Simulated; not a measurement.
# Ge6S6Ir4, LDA: a self-consistent calculation at fixed positions

Program: an electronic-structure code (development build), plane waves with its own PAW datasets. The cell is a known structure type with other elements put in, then strained and with its atoms displaced. It was generated, and needn't be a real material.

## Input

Lengths are in Å, energies in eV and positions fractional. Keys for the starting density, mixing and convergence are left out.

```yaml
crystal:
  lattice:
    - [4.285576, -0.033116, 0.154736]
    - [2.182353, -4.78911, 0.053379]
    - [-0.507526, -0.065857, -13.767916]
  atoms:
    - { symbol: Ge, position: [0.846748, 0.314726, 0.747443] }
    - { symbol: Ge, position: [0.175674, 0.68813, 0.240503] }
    - { symbol: S, position: [0.402826, 0.198595, 0.879764] }
    - { symbol: S, position: [0.580453, 0.85078, 0.388677] }
    - { symbol: S, position: [0.615037, 0.823348, 0.114306] }
    - { symbol: S, position: [0.397457, 0.162782, 0.608535] }
    - { symbol: Ir, position: [0.657074, 0.606044, 0.901803] }
    - { symbol: Ir, position: [0.263147, 0.408468, 0.399209] }
    - { symbol: Ir, position: [0.269527, 0.389028, 0.100964] }
    - { symbol: Ir, position: [0.683068, 0.59619, 0.60689] }
    - { symbol: Ge, position: [0.116945, 0.766377, 0.969295] }
    - { symbol: Ge, position: [0.896292, 0.266889, 0.46439] }
    - { symbol: Ge, position: [0.889567, 0.258431, 0.043562] }
    - { symbol: Ge, position: [0.101872, 0.77493, 0.545411] }
    - { symbol: S, position: [0.136642, 0.706921, 0.755838] }
    - { symbol: S, position: [0.8495, 0.292166, 0.250629] }
kpoints:
  mp_grid: { grid: [5, 4, 2], shift: [0.5, 0.0, 0.5] }
magnetization:
  spin_polarized: false
scf:
  occupations: { method: fermi_dirac }
  lower_state_search: "off"
hamiltonian:
  pseudopotentials: { kind: paw }
  xc: lda
basis:
  ecutwfc: 420
```

## Result

- Free energy: -77158.4466 eV per cell, -4822.4029 eV per atom (its zero depends on the PAW datasets)
- Energy extrapolated to zero smearing: -77158.2752 eV per cell
- Valence electrons: 188
- k-points at the start of the run: 20
- Spin: not polarised

Electrons near each atom are the smooth valence density's integral over a sphere (radii in Å: Ge 1.40, S 1.32, Ir 1.40). The spheres may overlap, only waves up to 11 Å⁻¹ are summed, and the values aren't ionic charges.

| Atom | Electrons |
|---|---|
| Ge 1 | 12.90 |
| Ge 2 | 12.85 |
| S 3 | 5.06 |
| S 4 | 5.07 |
| S 5 | 5.12 |
| S 6 | 5.10 |
| Ir 7 | 15.98 |
| Ir 8 | 16.02 |
| Ir 9 | 16.26 |
| Ir 10 | 16.08 |
| Ge 11 | 13.15 |
| Ge 12 | 13.30 |
| Ge 13 | 13.51 |
| Ge 14 | 13.10 |
| S 15 | 5.05 |
| S 16 | 5.05 |

Long-wave Fourier components of the smooth valence density, as the integral over the cell of the density times exp(-iG·r), in electrons:

| h k l | d, Å | Re | Im |
|---|---|---|---|
| 0 0 1 | 13.740 | 1.10 | 0.11 |
| 0 0 2 | 6.870 | 29.9 | -5.12 |
| 0 1 0 | 4.772 | -45.7 | -0.48 |
| 0 0 3 | 4.580 | 0.09 | -1.29 |
| 0 1 1 | 4.523 | -7.62 | 1.45 |
| 0 1 -1 | 4.493 | 6.44 | 1.03 |
| 0 1 2 | 3.939 | 1.53 | -0.52 |
| 1 1 0 | 3.927 | 16.6 | -6.60 |
| 0 1 -2 | 3.900 | 0.31 | 0.22 |
| 1 0 0 | 3.879 | 23.5 | -3.87 |
| 1 1 -1 | 3.840 | -23.9 | -3.65 |
| 1 0 -1 | 3.804 | 25.8 | 2.86 |
| 1 1 1 | 3.715 | 28.2 | 5.55 |
| 1 0 1 | 3.666 | -29.4 | -5.26 |

This state isn't known to be the ground state.
